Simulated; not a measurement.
# NaIO3, a composed functional: a self-consistent calculation at fixed positions

Program: an electronic-structure code (development build), plane waves with its own PAW datasets. The cell is strained, with displaced atoms. It was generated, and needn't be a real material.

## Input

Lengths are in Å, energies in eV and positions fractional. Keys for the starting density, mixing and convergence are left out.

```yaml
crystal:
  lattice:
    - [2.978833, 3.049257, -0.138443]
    - [3.042381, -3.10662, 0.103029]
    - [0.024944, 0.153526, -3.927373]
  atoms:
    - { symbol: Na, position: [0.993622, 0.976954, 0.047506] }
    - { symbol: I, position: [0.463255, 0.466597, 0.451871] }
    - { symbol: O, position: [0.996958, 0.046603, 0.514668] }
    - { symbol: O, position: [0.49863, 0.012989, 0.026624] }
    - { symbol: O, position: [0.99757, 0.539582, 0.9884] }
kpoints:
  mp_grid: { grid: [3, 3, 3], shift: [0, 0, 0] }
magnetization:
  spin_polarized: false
scf:
  occupations: { method: fermi_dirac, width: 0.0791 }
hamiltonian:
  pseudopotentials: { kind: paw }
  xc: { exchange: pbe, correlation: pbe, exx: { coeff: 0.171 } }
basis:
  ecutwfc: 420
```

## Result

The hybrid ran on the mesh above. Its free energy and density were then corrected to a 4×4×5 mesh, by adding the change that a PBE run showed between the two meshes.

- Free energy: -10690.3576 eV per cell, -2138.0715 eV per atom (its zero depends on the PAW datasets)
- Valence electrons: 44
- k-points at the start of the run: 14
- Spin: not polarised

Electrons near each atom are the smooth valence density's integral over a sphere (radii in Å: Na 1.40, I 1.40, O 0.95). The spheres may overlap, only waves up to 11 Å⁻¹ are summed, and the values aren't ionic charges.

| Atom | Electrons |
|---|---|
| Na 1 | 9.62 |
| I 2 | 14.44 |
| O 3 | 5.36 |
| O 4 | 5.34 |
| O 5 | 5.34 |

Long-wave Fourier components of the smooth valence density, as the integral over the cell of the density times exp(-iG·r), in electrons:

| h k l | d, Å | Re | Im |
|---|---|---|---|
| 0 1 0 | 4.344 | 0.48 | -2.23 |
| 1 0 0 | 4.255 | 0.78 | -2.42 |
| 0 0 1 | 3.918 | 0.81 | -5.74 |
| 1 -1 0 | 3.070 | 12.3 | -0.68 |
| 1 1 0 | 3.010 | 11.2 | 5.59 |
| 1 0 1 | 2.979 | 10.7 | 4.70 |
| 0 1 -1 | 2.978 | 11.7 | 4.59 |
| 0 1 1 | 2.845 | 10.8 | 4.91 |
| 1 0 -1 | 2.795 | 11.3 | 0.04 |
| 1 -1 1 | 2.514 | -13.3 | -6.87 |
| 1 1 1 | 2.403 | -10.5 | -3.32 |
| 1 1 -1 | 2.372 | -13.1 | 3.10 |
| 1 -1 -1 | 2.330 | -11.8 | 0.33 |
| 0 2 0 | 2.172 | 20.8 | 0.66 |

This state isn't known to be the ground state.
